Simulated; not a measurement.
# Ge2CeNi2, a composed functional: a self-consistent calculation at fixed positions

Program: an electronic-structure code (development build), plane waves with its own PAW datasets. The cell is a known structure type with other elements put in, at an estimated volume. It was generated, and needn't be a real material.

## Input

Lengths are in Å, energies in eV and positions fractional. Keys for the starting density, mixing and convergence are left out.

```yaml
crystal:
  lattice:
    - [0.0, 4.02622, 0.0]
    - [4.02622, 0.0, 0.0]
    - [2.01311, 2.01311, -5.140453]
  atoms:
    - { symbol: Ge, position: [0.38, 0.38, 0.24] }
    - { symbol: Ge, position: [0.62, 0.62, 0.76] }
    - { symbol: Ce, position: [0.0, 0.0, 0.0] }
    - { symbol: Ni, position: [0.75, 0.25, 0.5] }
    - { symbol: Ni, position: [0.25, 0.75, 0.5] }
kpoints:
  mp_grid: { grid: [5, 5, 4], shift: [0.0, 0.0, 0.5] }
magnetization:
  spin_polarized: false
scf:
  occupations: { method: fermi_dirac }
  lower_state_search: "off"
hamiltonian:
  pseudopotentials: { kind: paw }
  xc:
    exchange: { pbe: { weight: 1.0, kappa: 0.696, mu: 0.189 } }
    correlation: lyp
basis:
  ecutwfc: 420
```

## Result

- Free energy: -26750.1108 eV per cell, -5350.0222 eV per atom (its zero depends on the PAW datasets)
- Energy extrapolated to zero smearing: -26749.9810 eV per cell
- Valence electrons: 76
- k-points at the start of the run: 30
- Spin: not polarised

Electrons near each atom are the smooth valence density's integral over a sphere (radii in Å: Ge 1.40, Ce 1.40, Ni 1.38). The spheres may overlap, only waves up to 11 Å⁻¹ are summed, and the values aren't ionic charges.

| Atom | Electrons |
|---|---|
| Ge 1 | 13.31 |
| Ge 2 | 13.31 |
| Ce 3 | 9.35 |
| Ni 4 | 17.72 |
| Ni 5 | 17.72 |

Long-wave Fourier components of the smooth valence density, as its integral over the cell times exp(-iG·r), in electrons:

| h k l | d, Å | Re | Im |
|---|---|---|---|
| 0 0 1 | 5.141 | -22.6 | 0.00 |
| 0 1 0 | 3.749 | -9.56 | 0.00 |
| 0 1 1 | 3.749 | -9.56 | 0.00 |
| 1 0 0 | 3.749 | -9.56 | 0.00 |
| 1 0 1 | 3.749 | -9.56 | 0.00 |
| 1 1 1 | 2.847 | -3.71 | 0.00 |
| 1 -1 0 | 2.847 | -3.71 | 0.00 |
| 0 1 2 | 2.610 | 14.8 | 0.00 |
| 0 1 -1 | 2.610 | 14.8 | 0.00 |
| 1 0 2 | 2.610 | 14.8 | 0.00 |
| 1 0 -1 | 2.610 | 14.8 | 0.00 |
| 0 0 2 | 2.570 | 10.8 | 0.00 |
| 1 1 0 | 2.490 | 28.8 | 0.00 |
| 1 1 2 | 2.490 | 28.8 | 0.00 |

This state isn't known to be the ground state.
